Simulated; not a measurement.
# Zn6Sn2, HSE06: a self-consistent calculation at fixed positions

Program: an electronic-structure code (development build), plane waves with its own PAW datasets. The cell is a known structure type with other elements put in, then strained and with its atoms displaced. It was generated, and needn't be a real material.

## Input

Lengths are in Å, energies in eV and positions fractional. Keys for the starting density, mixing and convergence are left out.

```yaml
crystal:
  lattice:
    - [3.403559, 2.218462, 3.281938]
    - [-3.671323, 2.195748, 3.577651]
    - [-0.153553, -4.266622, 3.340085]
  atoms:
    - { symbol: Zn, position: [0.818082, 0.225856, 0.784967] }
    - { symbol: Zn, position: [0.815189, 0.783033, 0.24254] }
    - { symbol: Zn, position: [0.259656, 0.80556, 0.783444] }
    - { symbol: Zn, position: [0.224315, 0.735277, 0.191402] }
    - { symbol: Zn, position: [0.755651, 0.215164, 0.22957] }
    - { symbol: Zn, position: [0.21554, 0.230212, 0.777708] }
    - { symbol: Sn, position: [0.214951, 0.27346, 0.250976] }
    - { symbol: Sn, position: [0.73254, 0.728523, 0.742149] }
kpoints:
  mp_grid: { grid: [2, 2, 2], shift: [0, 0, 0] }
magnetization:
  spin_polarized: false
scf:
  occupations: { method: gaussian, width: 0.1561 }
hamiltonian:
  pseudopotentials: { kind: paw }
  xc: hse06
basis:
  ecutwfc: 420
```

## Result

The hybrid ran on the mesh above. Its free energy and density were then corrected to a 4×4×4 mesh, by adding the change that a PBE run showed between the two meshes.

- Free energy: -31965.8262 eV per cell, -3995.7283 eV per atom (its zero depends on the PAW datasets)
- Valence electrons: 100
- k-points at the start of the run: 8
- Spin: not polarised

Electrons near each atom are the smooth valence density's integral over a sphere (radii in Å: Zn 1.40, Sn 1.40). The spheres may overlap, only waves up to 11 Å⁻¹ are summed, and the values aren't ionic charges.

| Atom | Electrons |
|---|---|
| Zn 1 | 11.47 |
| Zn 2 | 11.43 |
| Zn 3 | 11.45 |
| Zn 4 | 11.54 |
| Zn 5 | 11.33 |
| Zn 6 | 11.52 |
| Sn 7 | 12.36 |
| Sn 8 | 12.29 |

Long-wave Fourier components of the smooth valence density, as its integral over the cell times exp(-iG·r), in electrons:

| h k l | d, Å | Re | Im |
|---|---|---|---|
| 0 1 0 | 5.493 | 6.79 | -0.42 |
| 0 0 1 | 5.390 | 11.4 | 0.13 |
| 1 0 0 | 5.169 | 13.4 | -1.21 |
| 0 1 1 | 4.056 | 0.34 | 3.14 |
| 1 1 0 | 4.055 | 0.19 | -3.12 |
| 1 0 1 | 3.769 | 2.03 | -7.29 |
| 1 0 -1 | 3.694 | 1.66 | -0.43 |
| 0 1 -1 | 3.668 | 1.82 | -2.20 |
| 1 -1 0 | 3.528 | 1.55 | 6.20 |
| 1 1 1 | 3.390 | 26.0 | -1.56 |
| 1 1 -1 | 3.109 | -12.3 | 0.68 |
| 1 -1 -1 | 3.023 | -6.03 | -1.09 |
| 1 -1 1 | 2.886 | -5.84 | 2.25 |
| 0 2 0 | 2.746 | -58.3 | -0.67 |

This state isn't known to be the ground state.
